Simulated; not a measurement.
# Mg4Li4N4, r2SCAN: a self-consistent calculation at fixed positions

Program: an electronic-structure code (development build), plane waves with its own PAW datasets. The cell is strained, with displaced atoms. It was generated, and needn't be a real material.

## Input

Lengths are in Å, energies in eV and positions fractional. Keys for the starting density, mixing and convergence are left out.

```yaml
crystal:
  lattice:
    - [6.914378, 0.157985, -0.230951]
    - [0.077395, 3.37436, 0.118837]
    - [-0.161769, 0.169915, 5.044071]
  atoms:
    - { symbol: Mg, position: [0.136731, 0.253293, 0.033145] }
    - { symbol: Mg, position: [0.385609, 0.742909, 0.500212] }
    - { symbol: Mg, position: [0.623744, 0.202791, 0.477411] }
    - { symbol: Mg, position: [0.850017, 0.758005, 0.995703] }
    - { symbol: Li, position: [0.086616, 0.258127, 0.528734] }
    - { symbol: Li, position: [0.399684, 0.70353, 0.046278] }
    - { symbol: Li, position: [0.628193, 0.262366, 0.96843] }
    - { symbol: Li, position: [0.882682, 0.768106, 0.429391] }
    - { symbol: "N", position: [0.359665, 0.216131, 0.285524] }
    - { symbol: "N", position: [0.114459, 0.73364, 0.758442] }
    - { symbol: "N", position: [0.873951, 0.251318, 0.215752] }
    - { symbol: "N", position: [0.603848, 0.769247, 0.747676] }
kpoints:
  mp_grid: { grid: [3, 5, 4], shift: [0.0, 0.0, 0.5] }
magnetization:
  spin_polarized: false
scf:
  occupations: { method: fermi_dirac }
  lower_state_search: "off"
hamiltonian:
  pseudopotentials: { kind: paw }
  xc: r2scan
basis:
  ecutwfc: 500
```

## Result

- Free energy: -10071.9327 eV per cell, -839.3277 eV per atom (its zero depends on the PAW datasets)
- Energy extrapolated to zero smearing: -10071.9327 eV per cell
- Valence electrons: 72
- k-points at the start of the run: 30
- Spin: not polarised

Electrons near each atom are the smooth valence density's integral over a sphere (radii in Å: Mg 1.40, Li 1.40, N 1.02). The spheres may overlap, only waves up to 11 Å⁻¹ are summed, and the values aren't ionic charges.

| Atom | Electrons |
|---|---|
| Mg 1 | 9.86 |
| Mg 2 | 10.18 |
| Mg 3 | 9.83 |
| Mg 4 | 9.92 |
| Li 5 | 3.55 |
| Li 6 | 3.47 |
| Li 7 | 3.73 |
| Li 8 | 3.66 |
| N 9 | 5.05 |
| N 10 | 4.84 |
| N 11 | 5.02 |
| N 12 | 5.01 |

Long-wave Fourier components of the smooth valence density, as the integral over the cell of the density times exp(-iG·r), in electrons:

| h k l | d, Å | Re | Im |
|---|---|---|---|
| 1 0 0 | 6.897 | -1.63 | 1.01 |
| 0 0 1 | 5.026 | 0.18 | -3.20 |
| 1 0 -1 | 4.200 | 17.1 | 2.37 |
| 1 0 1 | 3.937 | 15.8 | 0.84 |
| 2 0 0 | 3.449 | 0.17 | -0.07 |
| 0 1 0 | 3.365 | 2.37 | 0.21 |
| 1 1 0 | 3.085 | -3.24 | 0.56 |
| 1 -1 0 | 2.968 | -0.16 | 4.15 |
| 2 0 -1 | 2.938 | -18.0 | -2.65 |
| 0 1 1 | 2.893 | -16.9 | -0.91 |
| 2 0 1 | 2.758 | 7.88 | 1.61 |
| 0 1 -1 | 2.709 | 11.1 | 0.79 |
| 1 1 1 | 2.671 | -13.1 | -0.69 |
| 1 -1 -1 | 2.665 | 16.2 | 0.26 |

This state isn't known to be the ground state.
